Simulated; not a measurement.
# Ni2CeSi2, r2SCAN: a self-consistent calculation at fixed positions

Program: an electronic-structure code (development build), plane waves with its own PAW datasets. The cell matches entry 1526699 of the Crystallography Open Database, at 1.044 times its volume per atom.

## Input

Lengths are in Å, energies in eV and positions fractional. Keys for the starting density, mixing and convergence are left out.

```yaml
crystal:
  lattice:
    - [-2.04172776, 2.04172776, 4.84630777]
    - [2.04172776, -2.04172776, 4.84630777]
    - [2.04172776, 2.04172776, -4.84630777]
  atoms:
    - { symbol: Ni, position: [0.75, 0.25, 0.5] }
    - { symbol: Ni, position: [0.25, 0.75, 0.5] }
    - { symbol: Ce, position: [0.0, 0.0, 0.0] }
    - { symbol: Si, position: [0.371, 0.371, 0.0] }
    - { symbol: Si, position: [0.629, 0.629, 0.0] }
kpoints:
  mp_grid: { grid: [5, 5, 6], shift: [0.0, 0.0, 0.5] }
magnetization:
  spin_polarized: true
scf:
  occupations: { method: fermi_dirac }
hamiltonian:
  pseudopotentials: { kind: paw }
  xc: r2scan
basis:
  ecutwfc: 500
```

## Result

- Free energy: -19562.4550 eV per cell, -3912.4910 eV per atom (its zero depends on the PAW datasets)
- Energy extrapolated to zero smearing: -19562.3680 eV per cell
- Valence electrons: 56
- k-points at the start of the run: 75 (the crystal's symmetry wasn't imposed)
- Spin: collinear
- Total spin moment of the cell: about 0.8 μB

Electrons near each atom are the smooth valence density's integral over a sphere (radii in Å: Ni 1.38, Ce 1.40, Si 1.40). The spheres may overlap, only waves up to 11 Å⁻¹ are summed, and the values aren't ionic charges. The spin moments are the program's own, from other spheres that don't overlap.

| Atom | Electrons | Spin moment, μB |
|---|---|---|
| Ni 1 | 17.87 | -0.01 |
| Ni 2 | 17.87 | -0.01 |
| Ce 3 | 9.33 | 0.71 |
| Si 4 | 3.59 | 0.00 |
| Si 5 | 3.59 | 0.00 |

Long-wave Fourier components of the smooth valence density, as its integral over the cell times exp(-iG·r), in electrons:

| h k l | d, Å | Re | Im |
|---|---|---|---|
| 1 1 -1 | 4.846 | -24.3 | 0.00 |
| 0 1 0 | 3.763 | 3.79 | 0.00 |
| 0 1 -1 | 3.763 | 3.79 | 0.00 |
| 1 0 0 | 3.763 | 3.79 | 0.00 |
| 1 0 -1 | 3.763 | 3.79 | 0.00 |
| 0 0 1 | 2.887 | -20.7 | 0.00 |
| 1 -1 0 | 2.887 | -20.7 | 0.00 |
| 1 2 -2 | 2.534 | 4.06 | 0.00 |
| 1 2 -1 | 2.534 | 4.07 | 0.00 |
| 2 1 -2 | 2.534 | 4.07 | 0.00 |
| 2 1 -1 | 2.534 | 4.06 | 0.00 |
| 0 2 -1 | 2.481 | 27.5 | 0.00 |
| 1 1 0 | 2.481 | 27.5 | 0.00 |
| 1 1 -2 | 2.481 | 27.5 | 0.00 |

This state isn't known to be the ground state. An open f shell has many self-consistent states, and a run often ends in a higher one.
